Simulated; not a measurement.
# B2La5N6, r2SCAN: a self-consistent calculation at fixed positions

Program: an electronic-structure code (development build), plane waves with its own PAW datasets. The cell matches entry 1510744 of the Crystallography Open Database, at 1.016 times its volume per atom.

## Input

Lengths are in Å, energies in eV and positions fractional. Keys for the starting density, mixing and convergence are left out.

```yaml
crystal:
  lattice:
    - [6.3303302, 1.85230024, 0.0]
    - [6.3303302, -1.85230024, 0.0]
    - [2.52500495, 0.0, -8.78547116]
  atoms:
    - { symbol: B, position: [0.9446, 0.9446, 0.5852] }
    - { symbol: B, position: [0.0554, 0.0554, 0.4148] }
    - { symbol: La, position: [0.37571, 0.37571, 0.3762] }
    - { symbol: La, position: [0.62429, 0.62429, 0.6238] }
    - { symbol: La, position: [0.31041, 0.31041, 0.81454] }
    - { symbol: La, position: [0.68959, 0.68959, 0.18546] }
    - { symbol: "N", position: [0.0262, 0.0262, 0.26] }
    - { symbol: "N", position: [0.9738, 0.9738, 0.74] }
    - { symbol: "N", position: [0.3442, 0.3442, 0.0783] }
    - { symbol: "N", position: [0.6558, 0.6558, 0.9217] }
    - { symbol: La, position: [0.0, 0.0, 0.0] }
    - { symbol: "N", position: [0.1725, 0.1725, 0.4135] }
    - { symbol: "N", position: [0.8275, 0.8275, 0.5865] }
kpoints:
  mp_grid: { grid: [5, 5, 2], shift: [0.0, 0.0, 0.5] }
magnetization:
  spin_polarized: false
scf:
  occupations: { method: fermi_dirac }
  lower_state_search: "off"
hamiltonian:
  pseudopotentials: { kind: paw }
  xc: r2scan
basis:
  ecutwfc: 500
```

## Result

- Free energy: -33965.1328 eV per cell, -2612.7025 eV per atom (its zero depends on the PAW datasets)
- Energy extrapolated to zero smearing: -33965.1123 eV per cell
- Valence electrons: 91
- k-points at the start of the run: 15
- Spin: not polarised

Electrons near each atom are the smooth valence density's integral over a sphere (radii in Å: B 1.15, La 1.40, N 1.02). The spheres may overlap, only waves up to 11 Å⁻¹ are summed, and the values aren't ionic charges.

| Atom | Electrons |
|---|---|
| B 1 | 3.79 |
| B 2 | 3.79 |
| La 3 | 8.24 |
| La 4 | 8.24 |
| La 5 | 8.22 |
| La 6 | 8.22 |
| N 7 | 4.98 |
| N 8 | 4.98 |
| N 9 | 4.74 |
| N 10 | 4.74 |
| La 11 | 8.26 |
| N 12 | 5.05 |
| N 13 | 5.05 |

Long-wave Fourier components of the smooth valence density, as the integral over the cell of the density times exp(-iG·r), in electrons:

| h k l | d, Å | Re | Im |
|---|---|---|---|
| 0 0 1 | 8.786 | -1.43 | 0.00 |
| 1 1 0 | 6.084 | 0.26 | 0.00 |
| 1 1 1 | 5.809 | -2.35 | 0.00 |
| 1 1 -1 | 4.458 | 3.83 | 0.00 |
| 0 0 2 | 4.393 | 0.20 | 0.00 |
| 1 1 2 | 4.146 | -1.35 | 0.00 |
| 0 1 0 | 3.544 | 4.18 | 0.00 |
| 1 0 0 | 3.544 | 4.18 | 0.00 |
| 0 1 1 | 3.382 | -6.56 | 0.00 |
| 1 0 1 | 3.382 | -6.56 | 0.00 |
| 0 1 -1 | 3.199 | 3.17 | 0.00 |
| 1 0 -1 | 3.199 | 3.17 | 0.00 |
| 1 1 -2 | 3.170 | -0.19 | 0.00 |
| 2 2 1 | 3.157 | 10.9 | 0.00 |

This state isn't known to be the ground state.
